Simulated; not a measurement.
# TbN, PBE +U with spin-orbit coupling: a self-consistent calculation at fixed positions

Program: an electronic-structure code (development build), plane waves with its own PAW datasets. The cell matches entry 9008735 of the Crystallography Open Database, at 1.048 times its volume per atom.

## Input

Lengths are in Å, energies in eV and positions fractional. Keys for the starting density, mixing and convergence are left out.

```yaml
crystal:
  lattice:
    - [0.0, 2.505565, 2.505565]
    - [2.505565, 0.0, 2.505565]
    - [2.505565, 2.505565, 0.0]
  atoms:
    - { symbol: Tb, position: [0.0, 0.0, 0.0], spin: 6, spin_axis: [0.70711, 0.70711, 0.0] }
    - { symbol: "N", position: [0.5, 0.5, 0.5] }
kpoints:
  mp_grid: { grid: [6, 6, 6], shift: [0.0, 0.0, 0.0] }
magnetization:
  noncollinear: true
  spin_orbit: true
scf:
  occupations: { method: fermi_dirac }
hamiltonian:
  pseudopotentials: { kind: paw_fr }
  xc: pbe
  hubbard:
    sites: [{ species: Tb, l: f, u_eff: 3.89 }]
    projectors: all-electron-ortho-atomic
basis:
  ecutwfc: 420
```

## Result

- Free energy: -10341.6741 eV per cell, -5170.8371 eV per atom (its zero depends on the PAW datasets)
- Energy extrapolated to zero smearing: -10341.6722 eV per cell
- Valence electrons: 24
- k-points at the start of the run: 46
- Spin: spinor wavefunctions
- Total spin moment of the cell: about (4.2, 4.2, 0.0) μB

Electrons near each atom are the smooth valence density's integral over a sphere (radii in Å: Tb 1.40, N 1.02). The spheres may overlap, only waves up to 11 Å⁻¹ are summed, and the values aren't ionic charges. The spin moments are the program's own, under a smooth weight round each atom that overlaps its neighbours', so an atom can show some of a neighbour's spin and they needn't add up to the total.

| Atom | Electrons | Spin moment (x, y, z), μB |
|---|---|---|
| Tb 1 | 16.79 | 4.04, 4.04, 0.00 |
| N 2 | 4.78 | 0.01, 0.01, 0.00 |

Eigenvalues of the Hubbard occupation matrices (spin and orbital together):

- Tb 1 4f: 0.01 0.01 0.01 0.02 0.02 0.02 0.99 1.00 1.00 1.00 1.00 1.00 1.00 1.00

Long-wave Fourier components of the smooth valence density, as its integral over the cell times exp(-iG·r), in electrons:

| h k l | d, Å | Re | Im |
|---|---|---|---|
| 0 0 1 | 2.893 | 7.79 | 0.00 |
| 0 1 0 | 2.893 | 7.79 | 0.00 |
| 1 0 0 | 2.893 | 7.79 | 0.00 |
| 1 1 1 | 2.893 | 7.79 | 0.00 |
| 0 1 1 | 2.506 | 12.8 | 0.00 |
| 1 0 1 | 2.506 | 12.8 | 0.00 |
| 1 1 0 | 2.506 | 12.8 | 0.00 |
| 1 2 1 | 1.772 | 7.86 | 0.00 |
| 2 1 1 | 1.772 | 7.86 | 0.00 |
| 0 1 -1 | 1.772 | 7.86 | 0.00 |
| 1 0 -1 | 1.772 | 7.86 | 0.00 |
| 1 1 2 | 1.772 | 7.86 | 0.00 |
| 1 -1 0 | 1.772 | 7.85 | 0.00 |
| 0 1 2 | 1.511 | 3.71 | 0.00 |

This state isn't known to be the ground state. An open f shell has many self-consistent states, and a run often ends in a higher one.
